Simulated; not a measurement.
# Sr4Mo2Fe2O12, PBE +U: a self-consistent calculation at fixed positions

Program: an electronic-structure code (development build), plane waves with its own PAW datasets. The cell matches entry 1526639 of the Crystallography Open Database, at 1.006 times its volume per atom.

## Input

Lengths are in Å, energies in eV and positions fractional. Keys for the starting density, mixing and convergence are left out.

```yaml
crystal:
  lattice:
    - [0.0, 0.0, 7.92315456]
    - [5.5837915, 0.0, 0.0]
    - [0.0, 5.5837915, 0.0]
  atoms:
    - { symbol: Sr, position: [0.25, 0.0, 0.5] }
    - { symbol: Sr, position: [0.75, 0.5, 0.0] }
    - { symbol: Sr, position: [0.25, 0.5, 0.0] }
    - { symbol: Sr, position: [0.75, 0.0, 0.5] }
    - { symbol: Mo, position: [0.0, 0.5, 0.5] }
    - { symbol: Mo, position: [0.5, 0.0, 0.0] }
    - { symbol: Fe, position: [0.0, 0.0, 0.0] }
    - { symbol: Fe, position: [0.5, 0.5, 0.5] }
    - { symbol: O, position: [0.235, 0.0, 0.0] }
    - { symbol: O, position: [0.735, 0.5, 0.5] }
    - { symbol: O, position: [0.265, 0.5, 0.5] }
    - { symbol: O, position: [0.765, 0.0, 0.0] }
    - { symbol: O, position: [0.0, 0.248, 0.248] }
    - { symbol: O, position: [0.5, 0.748, 0.748] }
    - { symbol: O, position: [0.0, 0.752, 0.248] }
    - { symbol: O, position: [0.5, 0.252, 0.748] }
    - { symbol: O, position: [0.0, 0.752, 0.752] }
    - { symbol: O, position: [0.5, 0.252, 0.252] }
    - { symbol: O, position: [0.0, 0.248, 0.752] }
    - { symbol: O, position: [0.5, 0.748, 0.252] }
kpoints:
  mp_grid: { grid: [3, 3, 3], shift: [0.0, 0.5, 0.5] }
magnetization:
  spin_polarized: true
scf:
  occupations: { method: gaussian, width: 0.0118 }
hamiltonian:
  pseudopotentials: { kind: paw }
  xc: pbe
  hubbard:
    projectors: all-electron-ortho-atomic
    sites:
      - { species: Fe, l: d, u_eff: 6.65 }
      - { species: Mo, l: d, u_eff: 0.88 }
basis:
  ecutwfc: 420
```

## Result

- Free energy: -39865.6167 eV per cell, -1993.2808 eV per atom (its zero depends on the PAW datasets)
- Energy extrapolated to zero smearing: -39865.6167 eV per cell
- Valence electrons: 172
- k-points at the start of the run: 14 (the crystal's symmetry wasn't imposed)
- Spin: collinear
- Total spin moment of the cell: about 8.0 μB

Electrons near each atom are the smooth valence density's integral over a sphere (radii in Å: Sr 1.40, Mo 1.40, Fe 1.40, O 0.95). The spheres may overlap, only waves up to 11 Å⁻¹ are summed, and the values aren't ionic charges. The spin moments are the program's own, from other spheres that don't overlap.

| Atom | Electrons | Spin moment, μB |
|---|---|---|
| Sr 1 | 8.03 | 0.00 |
| Sr 2 | 8.03 | 0.00 |
| Sr 3 | 8.03 | 0.00 |
| Sr 4 | 8.03 | 0.00 |
| Mo 5 | 13.06 | -0.45 |
| Mo 6 | 13.06 | -0.45 |
| Fe 7 | 16.53 | 3.84 |
| Fe 8 | 16.53 | 3.84 |
| O 9 | 5.73 | 0.09 |
| O 10 | 5.73 | 0.09 |
| O 11 | 5.73 | 0.09 |
| O 12 | 5.73 | 0.09 |
| O 13 | 5.73 | 0.07 |
| O 14 | 5.73 | 0.07 |
| O 15 | 5.73 | 0.07 |
| O 16 | 5.73 | 0.07 |
| O 17 | 5.73 | 0.07 |
| O 18 | 5.73 | 0.07 |
| O 19 | 5.73 | 0.07 |
| O 20 | 5.73 | 0.07 |

Long-wave Fourier components of the smooth valence density, as its integral over the cell times exp(-iG·r), in electrons:

| h k l | d, Å | Re | Im |
|---|---|---|---|
| 1 0 1 | 4.564 | 8.54 | 0.00 |
| 1 0 -1 | 4.564 | 8.54 | 0.00 |
| 1 1 0 | 4.564 | 8.54 | 0.00 |
| 1 -1 0 | 4.564 | 8.54 | 0.00 |
| 2 0 0 | 3.962 | 40.6 | 0.00 |
| 0 1 1 | 3.948 | 40.5 | 0.00 |
| 0 1 -1 | 3.948 | 40.5 | 0.00 |
| 2 1 1 | 2.797 | 35.3 | 0.00 |
| 2 1 -1 | 2.797 | 35.3 | 0.00 |
| 2 -1 1 | 2.797 | 35.3 | 0.00 |
| 2 -1 -1 | 2.797 | 35.3 | 0.00 |
| 0 0 2 | 2.792 | 35.0 | 0.00 |
| 0 2 0 | 2.792 | 35.0 | 0.00 |
| 3 0 1 | 2.388 | 3.95 | 0.00 |

This state isn't known to be the ground state.
